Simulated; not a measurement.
# YbCo2Ru3, LDA +U with spin-orbit coupling: a self-consistent calculation at fixed positions

Program: an electronic-structure code (development build), plane waves with its own PAW datasets. The cell is a known structure type with other elements put in, at an estimated volume. It was generated, and needn't be a real material.

## Input

Lengths are in Å, energies in eV and positions fractional. Keys for the starting density, mixing and convergence are left out.

```yaml
crystal:
  lattice:
    - [2.839833, 4.918733, 0.0]
    - [-2.839833, 4.918733, 0.0]
    - [0.0, 0.0, 3.127253]
  atoms:
    - { symbol: Yb, position: [0.0, 0.0, 0.0] }
    - { symbol: Co, position: [0.3333, 0.3334, 0.0] }
    - { symbol: Co, position: [0.6666, 0.6667, 0.0] }
    - { symbol: Ru, position: [0.5, 0.5, 0.5] }
    - { symbol: Ru, position: [0.5, 0.0, 0.5] }
    - { symbol: Ru, position: [0.0, 0.5, 0.5] }
kpoints:
  mp_grid: { grid: [4, 4, 6], shift: [0.0, 0.0, 0.0] }
magnetization:
  noncollinear: true
  spin_orbit: true
scf:
  occupations: { method: fermi_dirac }
hamiltonian:
  pseudopotentials: { kind: paw_fr }
  xc: lda
  hubbard:
    projectors: all-electron-ortho-atomic
    sites: [{ species: Ru, l: d, u_eff: 5.77 }]
basis:
  ecutwfc: 420
```

## Result

- Free energy: -40962.8778 eV per cell, -6827.1463 eV per atom (its zero depends on the PAW datasets)
- Energy extrapolated to zero smearing: -40962.7104 eV per cell
- Valence electrons: 106
- k-points at the start of the run: 52 (the crystal's symmetry wasn't imposed)
- Spin: spinor wavefunctions, with every site's spin moment under 0.01 μB

Electrons near each atom are the smooth valence density's integral over a sphere (radii in Å: Yb 1.40, Co 1.39, Ru 1.40). The spheres may overlap, only waves up to 11 Å⁻¹ are summed, and the values aren't ionic charges.

| Atom | Electrons |
|---|---|
| Yb 1 | 22.00 |
| Co 2 | 17.93 |
| Co 3 | 17.93 |
| Ru 4 | 15.62 |
| Ru 5 | 15.62 |
| Ru 6 | 15.62 |

Eigenvalues of the Hubbard occupation matrices (spin and orbital together):

- Ru 4 4d: 0.44 0.44 0.76 0.76 0.79 0.79 0.88 0.88 0.90 0.90
- Ru 5 4d: 0.44 0.44 0.76 0.76 0.79 0.79 0.88 0.88 0.90 0.90
- Ru 6 4d: 0.44 0.44 0.76 0.76 0.79 0.79 0.88 0.88 0.90 0.90

Long-wave Fourier components of the smooth valence density, as its integral over the cell times exp(-iG·r), in electrons:

| h k l | d, Å | Re | Im |
|---|---|---|---|
| 1 0 0 | 4.919 | -7.86 | 0.00 |
| 0 1 0 | 4.919 | -7.86 | 0.00 |
| 1 1 0 | 4.919 | -7.85 | 0.00 |
| 0 0 1 | 3.127 | 12.3 | 0.00 |
| 1 -1 0 | 2.840 | 30.9 | 0.02 |
| 1 2 0 | 2.840 | 30.9 | -0.01 |
| 2 1 0 | 2.840 | 30.9 | 0.01 |
| 0 1 1 | 2.639 | 11.9 | 0.00 |
| 0 1 -1 | 2.639 | 11.9 | 0.00 |
| 1 0 1 | 2.639 | 11.9 | 0.00 |
| 1 0 -1 | 2.639 | 11.9 | 0.00 |
| 1 1 1 | 2.639 | 11.9 | 0.00 |
| 1 1 -1 | 2.639 | 11.9 | 0.00 |
| 2 0 0 | 2.459 | 26.5 | -0.01 |

A later search on this cell and these settings reached a lower state, so the state above isn't the ground state.
